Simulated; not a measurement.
# F11Zr2Pd, a composed functional: a self-consistent calculation at fixed positions

Program: an electronic-structure code (development build), plane waves with its own PAW datasets. The cell is a crystal's, with a point defect. It was generated, and needn't be a real material.

## Input

Lengths are in Å, energies in eV and positions fractional. Keys for the starting density, mixing and convergence are left out.

```yaml
crystal:
  lattice:
    - [5.469209, -1.925589, 5.056201]
    - [-0.626243, 5.765625, -0.070494]
    - [-2.1063, -2.117036, 5.017863]
  atoms:
    - { symbol: F, position: [0.343115, 0.787795, 0.280355] }
    - { symbol: F, position: [0.639148, 0.228817, 0.740193] }
    - { symbol: F, position: [0.56011, 0.542914, 0.47825] }
    - { symbol: F, position: [0.684788, 0.216393, 0.255102] }
    - { symbol: F, position: [0.279837, 0.814223, 0.799092] }
    - { symbol: Zr, position: [0.233876, 0.511869, 0.509984] }
    - { symbol: Zr, position: [0.786492, 0.54316, 0.492399] }
    - { symbol: Pd, position: [0.510539, 0.001094, 0.009482] }
    - { symbol: F, position: [0.981347, 0.349254, 0.330906] }
    - { symbol: F, position: [0.979322, 0.677284, 0.69072] }
    - { symbol: F, position: [0.281181, 0.191385, 0.208748] }
    - { symbol: F, position: [0.718894, 0.784322, 0.782292] }
    - { symbol: F, position: [0.125134, 0.301997, 0.726235] }
    - { symbol: F, position: [0.89564, 0.765453, 0.288513] }
kpoints:
  mp_grid: { grid: [3, 4, 4], shift: [0.0, 0.0, 0.5] }
magnetization:
  spin_polarized: false
scf:
  occupations: { method: fermi_dirac, width: 0.0497 }
  lower_state_search: "off"
hamiltonian:
  pseudopotentials: { kind: paw }
  xc: { exchange: r2scan, correlation: pbe }
total_charge: -1
basis:
  ecutwfc: 500
```

## Result

- Free energy: -24287.5318 eV per cell, -1734.8237 eV per atom (its zero depends on the PAW datasets)
- Energy extrapolated to zero smearing: -24287.4887 eV per cell
- Valence electrons: 120
- k-points at the start of the run: 24
- Spin: not polarised

Electrons near each atom are the smooth valence density's integral over a sphere (radii in Å: F 0.96, Zr 1.40, Pd 1.40). The spheres may overlap, only waves up to 11 Å⁻¹ are summed, and the values aren't ionic charges.

| Atom | Electrons |
|---|---|
| F 1 | 6.77 |
| F 2 | 6.72 |
| F 3 | 6.94 |
| F 4 | 6.81 |
| F 5 | 6.76 |
| Zr 6 | 10.33 |
| Zr 7 | 11.78 |
| Pd 8 | 17.07 |
| F 9 | 6.84 |
| F 10 | 6.83 |
| F 11 | 6.76 |
| F 12 | 6.91 |
| F 13 | 6.83 |
| F 14 | 6.85 |

Long-wave Fourier components of the smooth valence density, as its integral over the cell times exp(-iG·r), in electrons:

| h k l | d, Å | Re | Im |
|---|---|---|---|
| 1 0 0 | 6.861 | -10.2 | 3.64 |
| 0 1 0 | 5.321 | -6.34 | 5.30 |
| 0 0 1 | 5.211 | -13.8 | -1.32 |
| 1 0 1 | 5.004 | -20.0 | -1.77 |
| 1 -1 0 | 4.777 | -21.5 | -5.21 |
| 1 -1 1 | 4.666 | -17.6 | 2.61 |
| 0 1 -1 | 4.242 | 48.0 | -1.13 |
| 1 1 0 | 3.799 | -20.9 | -0.35 |
| 1 0 -1 | 3.622 | -15.5 | -5.86 |
| 2 -1 1 | 3.563 | -6.13 | -2.72 |
| 2 0 0 | 3.430 | -6.43 | -3.95 |
| 2 0 1 | 3.419 | 31.6 | -3.38 |
| 0 1 1 | 3.357 | 26.5 | -5.54 |
| 2 -1 0 | 3.248 | 30.9 | 3.93 |

This state isn't known to be the ground state.
